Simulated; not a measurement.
# Co2O6BaTb, PBE: a self-consistent calculation at fixed positions

Program: an electronic-structure code (development build), plane waves with its own PAW datasets. The cell is a known structure type with other elements put in, then strained and with its atoms displaced. It was generated, and needn't be a real material.

## Input

Lengths are in Å, energies in eV and positions fractional. Keys for the starting density, mixing and convergence are left out.

```yaml
crystal:
  lattice:
    - [3.866125, 0.011184, 0.001249]
    - [0.011184, 3.858829, 0.004231]
    - [0.002439, 0.008262, 7.604364]
  atoms:
    - { symbol: Co, position: [0.564075, 0.463958, 0.242428] }
    - { symbol: Co, position: [0.494913, 0.489647, 0.766144] }
    - { symbol: O, position: [0.56554, 0.027255, 0.231319] }
    - { symbol: O, position: [0.939286, 0.566697, 0.253499] }
    - { symbol: O, position: [0.48751, 0.059586, 0.772012] }
    - { symbol: O, position: [0.98965, 0.503295, 0.789584] }
    - { symbol: Ba, position: [0.029889, 0.98838, 0.998992] }
    - { symbol: Tb, position: [0.027692, 0.985011, 0.483718] }
    - { symbol: O, position: [0.516659, 0.471597, 0.010746] }
    - { symbol: O, position: [0.4997, 0.49864, 0.485055] }
kpoints:
  mp_grid: { grid: [5, 5, 3], shift: [0.0, 0.0, 0.5] }
magnetization:
  spin_polarized: false
scf:
  occupations: { method: fermi_dirac }
  lower_state_search: "off"
hamiltonian:
  pseudopotentials: { kind: paw }
  xc: pbe
basis:
  ecutwfc: 420
```

## Result

- Free energy: -29544.1232 eV per cell, -2954.4123 eV per atom (its zero depends on the PAW datasets)
- Energy extrapolated to zero smearing: -29543.6099 eV per cell
- Valence electrons: 99
- k-points at the start of the run: 38
- Spin: not polarised

Electrons near each atom are the smooth valence density's integral over a sphere (radii in Å: Co 1.39, O 0.95, Ba 1.40, Tb 1.40). The spheres may overlap, only waves up to 11 Å⁻¹ are summed, and the values aren't ionic charges.

| Atom | Electrons |
|---|---|
| Co 1 | 19.52 |
| Co 2 | 17.93 |
| O 3 | 5.75 |
| O 4 | 5.94 |
| O 5 | 5.74 |
| O 6 | 5.65 |
| Ba 7 | 7.61 |
| Tb 8 | 16.66 |
| O 9 | 5.74 |
| O 10 | 5.63 |

Long-wave Fourier components of the smooth valence density, as its integral over the cell times exp(-iG·r), in electrons:

| h k l | d, Å | Re | Im |
|---|---|---|---|
| 0 0 1 | 7.604 | -3.59 | -2.84 |
| 1 0 0 | 3.866 | -18.1 | 6.00 |
| 0 1 0 | 3.859 | -18.5 | -3.83 |
| 0 0 2 | 3.802 | -18.0 | 7.39 |
| 1 0 1 | 3.447 | -0.92 | 0.68 |
| 1 0 -1 | 3.445 | -19.3 | 3.93 |
| 0 1 1 | 3.444 | -9.24 | -3.64 |
| 0 1 -1 | 3.438 | -10.8 | -0.91 |
| 1 1 0 | 2.739 | 29.5 | 1.80 |
| 1 -1 0 | 2.723 | 27.7 | -16.3 |
| 1 0 2 | 2.712 | 28.6 | -6.73 |
| 0 1 2 | 2.711 | 27.4 | 2.89 |
| 1 0 -2 | 2.710 | 26.1 | -11.8 |
| 0 1 -2 | 2.705 | 28.0 | 5.57 |

This state isn't known to be the ground state.
